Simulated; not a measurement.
# NdPd3, r2SCAN: a self-consistent calculation at fixed positions

Program: an electronic-structure code (development build), plane waves with its own PAW datasets. The cell is a known structure type with other elements put in, at an estimated volume. It was generated, and needn't be a real material.

## Input

Lengths are in Å, energies in eV and positions fractional. Keys for the starting density, mixing and convergence are left out.

```yaml
crystal:
  lattice:
    - [4.151913, 0.0, 0.0]
    - [0.0, 4.151913, 0.0]
    - [0.0, 0.0, 4.151913]
  atoms:
    - { symbol: Nd, position: [0.0, 0.0, 0.0] }
    - { symbol: Pd, position: [0.0, 0.5, 0.5] }
    - { symbol: Pd, position: [0.5, 0.0, 0.5] }
    - { symbol: Pd, position: [0.5, 0.5, 0.0] }
kpoints:
  mp_grid: { grid: [4, 4, 4], shift: [0.0, 0.0, 0.0] }
magnetization:
  spin_polarized: false
scf:
  occupations: { method: fermi_dirac }
  lower_state_search: standard
hamiltonian:
  pseudopotentials: { kind: paw }
  xc: r2scan
basis:
  ecutwfc: 500
```

## Result

- Free energy: -28302.9175 eV per cell, -7075.7294 eV per atom (its zero depends on the PAW datasets)
- Energy extrapolated to zero smearing: -28302.7309 eV per cell
- Valence electrons: 68
- k-points at the start of the run: 36 (the crystal's symmetry wasn't imposed)
- Spin: not polarised

Electrons near each atom are the smooth valence density's integral over a sphere (radii in Å: Nd 1.40, Pd 1.40). The spheres may overlap, only waves up to 11 Å⁻¹ are summed, and the values aren't ionic charges.

| Atom | Electrons |
|---|---|
| Nd 1 | 11.65 |
| Pd 2 | 17.34 |
| Pd 3 | 17.34 |
| Pd 4 | 17.34 |

Long-wave Fourier components of the smooth valence density, as its integral over the cell times exp(-iG·r), in electrons:

| h k l | d, Å | Re | Im |
|---|---|---|---|
| 0 0 1 | 4.152 | -5.22 | 0.00 |
| 0 1 0 | 4.152 | -5.22 | 0.00 |
| 1 0 0 | 4.152 | -5.22 | 0.00 |
| 0 1 1 | 2.936 | -5.15 | 0.00 |
| 0 1 -1 | 2.936 | -5.15 | 0.00 |
| 1 0 1 | 2.936 | -5.15 | 0.00 |
| 1 0 -1 | 2.936 | -5.15 | 0.00 |
| 1 1 0 | 2.936 | -5.15 | 0.00 |
| 1 -1 0 | 2.936 | -5.15 | 0.00 |
| 1 1 1 | 2.397 | 32.8 | 0.00 |
| 1 1 -1 | 2.397 | 32.8 | 0.00 |
| 1 -1 1 | 2.397 | 32.8 | 0.00 |
| 1 -1 -1 | 2.397 | 32.8 | 0.00 |
| 0 0 2 | 2.076 | 26.9 | 0.00 |

This state isn't known to be the ground state.
